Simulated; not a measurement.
# O4Dy2, a composed functional: a self-consistent calculation at fixed positions

Program: an electronic-structure code (development build), plane waves with its own PAW datasets. The cell is a known structure type with other elements put in, at an estimated volume. It was generated, and needn't be a real material.

## Input

Lengths are in Å, energies in eV and positions fractional. Keys for the starting density, mixing and convergence are left out.

```yaml
crystal:
  lattice:
    - [3.932279, 0.0, 0.0]
    - [-3.932278, 6.810908, 0.0]
    - [0.0, 0.0, 3.086627]
  atoms:
    - { symbol: O, position: [0.3333, 0.33335, 0.5], spin: 0.0 }
    - { symbol: O, position: [0.3333, 0.83335, 0.5], spin: 0.0 }
    - { symbol: O, position: [0.6666, 0.16665, 0.5], spin: 0.0 }
    - { symbol: O, position: [0.6666, 0.66665, 0.5], spin: 0.0 }
    - { symbol: Dy, position: [0.0, 0.0, 0.0], spin: 5.0 }
    - { symbol: Dy, position: [0.0, 0.5, 0.0], spin: 5.0 }
kpoints:
  mp_grid: { grid: [5, 3, 6], shift: [0.0, 0.0, 0.5] }
magnetization:
  spin_polarized: true
scf:
  occupations: { method: fermi_dirac }
hamiltonian:
  pseudopotentials: { kind: paw }
  xc: { exchange: r2scan, correlation: pbe }
basis:
  ecutwfc: 500
```

## Result

- Free energy: -23507.4151 eV per cell, -3917.9025 eV per atom (its zero depends on the PAW datasets)
- Energy extrapolated to zero smearing: -23507.3741 eV per cell
- Valence electrons: 64
- k-points at the start of the run: 24
- Spin: collinear
- Total spin moment of the cell: about 8.7 μB

Electrons near each atom are the smooth valence density's integral over a sphere (radii in Å: O 0.95, Dy 1.40). The spheres may overlap, only waves up to 11 Å⁻¹ are summed, and the values aren't ionic charges. The spin moments are the program's own, from other spheres that don't overlap.

| Atom | Electrons | Spin moment, μB |
|---|---|---|
| O 1 | 5.49 | -0.31 |
| O 2 | 5.49 | -0.31 |
| O 3 | 5.49 | -0.31 |
| O 4 | 5.49 | -0.31 |
| Dy 5 | 17.46 | 4.90 |
| Dy 6 | 17.46 | 4.90 |

Long-wave Fourier components of the smooth valence density, as its integral over the cell times exp(-iG·r), in electrons:

| h k l | d, Å | Re | Im |
|---|---|---|---|
| 0 2 0 | 3.405 | 17.3 | 0.00 |
| 1 0 0 | 3.405 | 17.3 | 0.00 |
| 1 -2 0 | 3.405 | 17.3 | 0.00 |
| 0 0 1 | 3.087 | 7.28 | 0.00 |
| 0 2 1 | 2.287 | 27.0 | 0.00 |
| 0 2 -1 | 2.287 | 27.0 | 0.00 |
| 1 0 1 | 2.287 | 27.0 | 0.00 |
| 1 0 -1 | 2.287 | 27.0 | 0.00 |
| 1 -2 1 | 2.287 | 27.0 | 0.00 |
| 1 -2 -1 | 2.287 | 27.0 | 0.00 |
| 1 2 0 | 1.966 | 28.5 | 0.00 |
| 1 -4 0 | 1.966 | 28.5 | 0.00 |
| 2 -2 0 | 1.966 | 28.5 | 0.01 |
| 0 4 0 | 1.703 | 8.91 | 0.00 |

This state isn't known to be the ground state. An open f shell has many self-consistent states, and a run often ends in a higher one.
